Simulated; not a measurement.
# Br4Be2, a composed functional: a self-consistent calculation at fixed positions

Program: an electronic-structure code (development build), plane waves with its own PAW datasets. The cell is strained, with displaced atoms. It was generated, and needn't be a real material.

## Input

Lengths are in Å, energies in eV and positions fractional. Keys for the starting density, mixing and convergence are left out.

```yaml
crystal:
  lattice:
    - [-0.053791, 0.029719, 5.635851]
    - [5.690946, -0.037308, -0.054043]
    - [2.837516, 5.208252, -2.817054]
  atoms:
    - { symbol: Br, position: [0.135798, 0.114283, 0.227309] }
    - { symbol: Br, position: [0.872576, 0.939748, 0.804592] }
    - { symbol: Br, position: [0.368482, 0.356547, 0.741899] }
    - { symbol: Br, position: [0.596819, 0.609401, 0.273521] }
    - { symbol: Be, position: [0.237155, 0.030174, 0.979754] }
    - { symbol: Be, position: [0.754167, 0.024327, 0.997832] }
kpoints:
  mp_grid: { grid: [4, 4, 4], shift: [0.5, 0.5, 0.5] }
magnetization:
  spin_polarized: false
scf:
  occupations: { method: fermi_dirac, width: 0.0715 }
  lower_state_search: "off"
hamiltonian:
  pseudopotentials: { kind: paw }
  xc: { exchange: r2scan, correlation: pbesol }
basis:
  ecutwfc: 500
```

## Result

- Free energy: -11389.7743 eV per cell, -1898.2957 eV per atom (its zero depends on the PAW datasets)
- Energy extrapolated to zero smearing: -11389.7743 eV per cell
- Valence electrons: 32
- k-points at the start of the run: 32
- Spin: not polarised

Electrons near each atom are the smooth valence density's integral over a sphere (radii in Å: Br 1.40, Be 1.31). The spheres may overlap, only waves up to 11 Å⁻¹ are summed, and the values aren't ionic charges.

| Atom | Electrons |
|---|---|
| Br 1 | 6.22 |
| Br 2 | 6.39 |
| Br 3 | 6.16 |
| Br 4 | 6.07 |
| Be 5 | 2.10 |
| Be 6 | 2.18 |

Long-wave Fourier components of the smooth valence density, as its integral over the cell times exp(-iG·r), in electrons:

| h k l | d, Å | Re | Im |
|---|---|---|---|
| 0 0 1 | 5.241 | 3.84 | -0.17 |
| 0 1 0 | 5.028 | 3.53 | -2.59 |
| 1 0 0 | 4.985 | -0.64 | -1.01 |
| 0 1 1 | 4.973 | 7.22 | 1.06 |
| 1 0 -1 | 4.942 | 3.07 | -0.32 |
| 1 -1 -1 | 4.042 | 2.73 | 1.03 |
| 1 1 0 | 3.966 | 2.18 | -0.32 |
| 1 -1 0 | 3.227 | 12.9 | 0.91 |
| 1 -1 -2 | 3.175 | -10.2 | -2.16 |
| 1 1 -1 | 3.166 | 12.5 | 1.08 |
| 1 1 1 | 3.160 | -11.5 | 0.60 |
| 0 1 -1 | 2.995 | 1.08 | -1.22 |
| 1 0 1 | 2.983 | 1.14 | 0.60 |
| 0 1 2 | 2.960 | -1.34 | 2.11 |

This state isn't known to be the ground state.
